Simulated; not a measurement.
# Ba2Si2CdZn, r2SCAN: a self-consistent calculation at fixed positions

Program: an electronic-structure code (development build), plane waves with its own PAW datasets. The cell is a crystal's, with a point defect. It was generated, and needn't be a real material.

## Input

Lengths are in Å, energies in eV and positions fractional. Keys for the starting density, mixing and convergence are left out.

```yaml
crystal:
  lattice:
    - [2.220982, 3.688174, -0.003942]
    - [-2.224857, 3.690411, 0.093394]
    - [-0.214838, 0.113992, 9.625404]
  atoms:
    - { symbol: Ba, position: [0.045148, 0.967188, 0.049447] }
    - { symbol: Ba, position: [0.958645, 0.076488, 0.496191] }
    - { symbol: Si, position: [0.387123, 0.343933, 0.24615] }
    - { symbol: Si, position: [0.554955, 0.775075, 0.740754] }
    - { symbol: Cd, position: [0.297283, 0.284117, 0.768184] }
    - { symbol: Zn, position: [0.735679, 0.717991, 0.257626] }
kpoints:
  mp_grid: { grid: [5, 5, 2], shift: [0.5, 0.5, 0.0] }
magnetization:
  spin_polarized: false
scf:
  occupations: { method: fermi_dirac, width: 0.0104 }
  lower_state_search: "off"
hamiltonian:
  pseudopotentials: { kind: paw }
  xc: r2scan
basis:
  ecutwfc: 500
```

## Result

- Free energy: -24800.1420 eV per cell, -4133.3570 eV per atom (its zero depends on the PAW datasets)
- Energy extrapolated to zero smearing: -24800.1414 eV per cell
- Valence electrons: 60
- k-points at the start of the run: 26
- Spin: not polarised

Electrons near each atom are the smooth valence density's integral over a sphere (radii in Å: Ba 1.40, Si 1.40, Cd 1.40, Zn 1.40). The spheres may overlap, only waves up to 11 Å⁻¹ are summed, and the values aren't ionic charges.

| Atom | Electrons |
|---|---|
| Ba 1 | 7.45 |
| Ba 2 | 7.41 |
| Si 3 | 3.39 |
| Si 4 | 3.95 |
| Cd 5 | 19.19 |
| Zn 6 | 11.46 |

Long-wave Fourier components of the smooth valence density, as its integral over the cell times exp(-iG·r), in electrons:

| h k l | d, Å | Re | Im |
|---|---|---|---|
| 0 0 1 | 9.616 | 1.11 | 4.61 |
| 0 0 2 | 4.808 | -20.5 | 1.00 |
| 0 1 0 | 3.806 | 3.30 | -6.76 |
| 1 0 0 | 3.805 | 0.76 | -6.03 |
| 1 1 0 | 3.688 | -13.9 | 3.58 |
| 0 1 1 | 3.601 | 20.5 | -0.72 |
| 1 0 -1 | 3.570 | -21.9 | 0.71 |
| 1 0 1 | 3.508 | 20.5 | -9.57 |
| 0 1 -1 | 3.480 | -20.6 | 2.07 |
| 1 1 1 | 3.472 | -7.89 | -4.32 |
| 1 1 -1 | 3.417 | 5.70 | 7.62 |
| 0 0 3 | 3.205 | -4.85 | -7.84 |
| 0 1 2 | 3.060 | 13.7 | 0.78 |
| 1 0 -2 | 3.022 | 11.0 | 7.14 |

This state isn't known to be the ground state.
